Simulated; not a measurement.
# V2Cd4, a composed functional: a self-consistent calculation at fixed positions

Program: an electronic-structure code (development build), plane waves with its own PAW datasets. The cell is a known structure type with other elements put in, at an estimated volume. It was generated, and needn't be a real material.

## Input

Lengths are in Å, energies in eV and positions fractional. Keys for the starting density, mixing and convergence are left out.

```yaml
crystal:
  lattice:
    - [-2.341422, 3.715835, 3.921394]
    - [4.682843, 0.0, 0.0]
    - [2.341422, 3.715835, -3.921394]
  atoms:
    - { symbol: V, position: [0.3, 0.05, 0.2] }
    - { symbol: V, position: [0.7, 0.95, 0.8] }
    - { symbol: Cd, position: [0.89, 0.335, 0.22] }
    - { symbol: Cd, position: [0.28, 0.335, 0.61] }
    - { symbol: Cd, position: [0.11, 0.665, 0.78] }
    - { symbol: Cd, position: [0.72, 0.665, 0.39] }
kpoints:
  mp_grid: { grid: [4, 5, 4], shift: [0.5, 0.0, 0.5] }
magnetization:
  spin_polarized: false
scf:
  occupations: { method: fermi_dirac }
  lower_state_search: "off"
hamiltonian:
  pseudopotentials: { kind: paw }
  xc: { exchange: { rpw86: 0.26, rpbe: 0.74 }, correlation: lyp }
basis:
  ecutwfc: 420
```

## Result

- Free energy: -38917.5996 eV per cell, -6486.2666 eV per atom (its zero depends on the PAW datasets)
- Energy extrapolated to zero smearing: -38917.4188 eV per cell
- Valence electrons: 106
- k-points at the start of the run: 26
- Spin: not polarised

Electrons near each atom are the smooth valence density's integral over a sphere (radii in Å: V 1.40, Cd 1.40). The spheres may overlap, only waves up to 11 Å⁻¹ are summed, and the values aren't ionic charges.

| Atom | Electrons |
|---|---|
| V 1 | 11.57 |
| V 2 | 11.57 |
| Cd 3 | 18.87 |
| Cd 4 | 18.87 |
| Cd 5 | 18.87 |
| Cd 6 | 18.87 |

Long-wave Fourier components of the smooth valence density, as its integral over the cell times exp(-iG·r), in electrons:

| h k l | d, Å | Re | Im |
|---|---|---|---|
| 0 0 1 | 5.394 | -13.5 | 0.00 |
| 1 0 0 | 5.394 | 13.5 | 0.00 |
| 0 1 0 | 4.021 | -13.4 | 0.00 |
| 1 -1 -1 | 4.021 | -13.4 | 0.00 |
| 1 0 -1 | 3.921 | -14.3 | 0.00 |
| 1 0 1 | 3.716 | 28.1 | 0.00 |
| 0 1 -1 | 2.787 | 24.4 | 0.00 |
| 1 1 0 | 2.787 | -24.4 | 0.00 |
| 1 -1 -2 | 2.787 | 24.4 | 0.00 |
| 2 -1 -1 | 2.787 | -24.4 | 0.00 |
| 0 1 2 | 2.729 | -34.3 | 0.00 |
| 1 1 1 | 2.729 | -34.3 | 0.00 |
| 1 -1 1 | 2.729 | -34.3 | 0.00 |
| 2 -1 0 | 2.729 | -34.3 | 0.00 |

This state isn't known to be the ground state.
